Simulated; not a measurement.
# TeCu3Ga6, a composed functional: a self-consistent calculation at fixed positions

Program: an electronic-structure code (development build), plane waves with its own PAW datasets. The cell is a known structure type with other elements put in, at an estimated volume. It was generated, and needn't be a real material.

## Input

Lengths are in Å, energies in eV and positions fractional. Keys for the starting density, mixing and convergence are left out.

```yaml
crystal:
  lattice:
    - [5.90352219, 0.0, 0.0]
    - [-2.95176159, 5.11260317, 0.0]
    - [-2.95176159, 1.70420073, 5.30426281]
  atoms:
    - { symbol: Te, position: [0.148, 0.852, 0.444] }
    - { symbol: Cu, position: [0.648, 0.352, 0.944] }
    - { symbol: Cu, position: [0.352, 0.648, 0.056] }
    - { symbol: Ga, position: [0.444, 0.25, 0.25] }
    - { symbol: Ga, position: [0.75, 0.944, 0.25] }
    - { symbol: Ga, position: [0.056, 0.556, 0.25] }
    - { symbol: Cu, position: [0.852, 0.148, 0.556] }
    - { symbol: Ga, position: [0.556, 0.75, 0.75] }
    - { symbol: Ga, position: [0.25, 0.056, 0.75] }
    - { symbol: Ga, position: [0.944, 0.444, 0.75] }
kpoints:
  mp_grid: { grid: [4, 4, 4], shift: [0.0, 0.0, 0.5] }
magnetization:
  spin_polarized: false
scf:
  occupations: { method: fermi_dirac }
  lower_state_search: "off"
hamiltonian:
  pseudopotentials: { kind: paw }
  xc: { exchange: { rpw86: 0.44, pbe: 0.56 }, correlation: lyp }
basis:
  ecutwfc: 420
```

## Result

- Free energy: -49682.9326 eV per cell, -4968.2933 eV per atom (its zero depends on the PAW datasets)
- Energy extrapolated to zero smearing: -49682.8719 eV per cell
- Valence electrons: 151
- k-points at the start of the run: 12
- Spin: not polarised

Electrons near each atom are the smooth valence density's integral over a sphere (radii in Å: Te 1.40, Cu 1.40, Ga 1.40). The spheres may overlap, only waves up to 11 Å⁻¹ are summed, and the values aren't ionic charges.

| Atom | Electrons |
|---|---|
| Te 1 | 14.92 |
| Cu 2 | 18.97 |
| Cu 3 | 19.06 |
| Ga 4 | 12.47 |
| Ga 5 | 12.47 |
| Ga 6 | 12.47 |
| Cu 7 | 19.07 |
| Ga 8 | 12.39 |
| Ga 9 | 12.39 |
| Ga 10 | 12.39 |

Long-wave Fourier components of the smooth valence density, as its integral over the cell times exp(-iG·r), in electrons:

| h k l | d, Å | Re | Im |
|---|---|---|---|
| 0 0 1 | 5.304 | 3.93 | 1.48 |
| 0 1 0 | 4.867 | -2.63 | -3.51 |
| 1 0 0 | 4.867 | -2.63 | 3.51 |
| 1 -1 -1 | 4.867 | -2.63 | -3.51 |
| 1 -1 0 | 4.301 | -24.1 | 4.45 |
| 0 1 1 | 4.301 | -24.1 | 4.45 |
| 1 0 -1 | 4.301 | -24.1 | -4.45 |
| 0 1 -1 | 3.140 | -39.8 | 2.80 |
| 1 0 1 | 3.140 | -39.8 | -2.80 |
| 1 -1 -2 | 3.140 | -39.8 | 2.80 |
| 1 1 0 | 2.952 | 26.5 | -0.01 |
| 1 -2 -1 | 2.952 | 26.5 | -0.01 |
| 2 -1 -1 | 2.952 | 26.5 | 0.01 |
| 1 -1 1 | 2.702 | 0.33 | -5.28 |

This state isn't known to be the ground state.
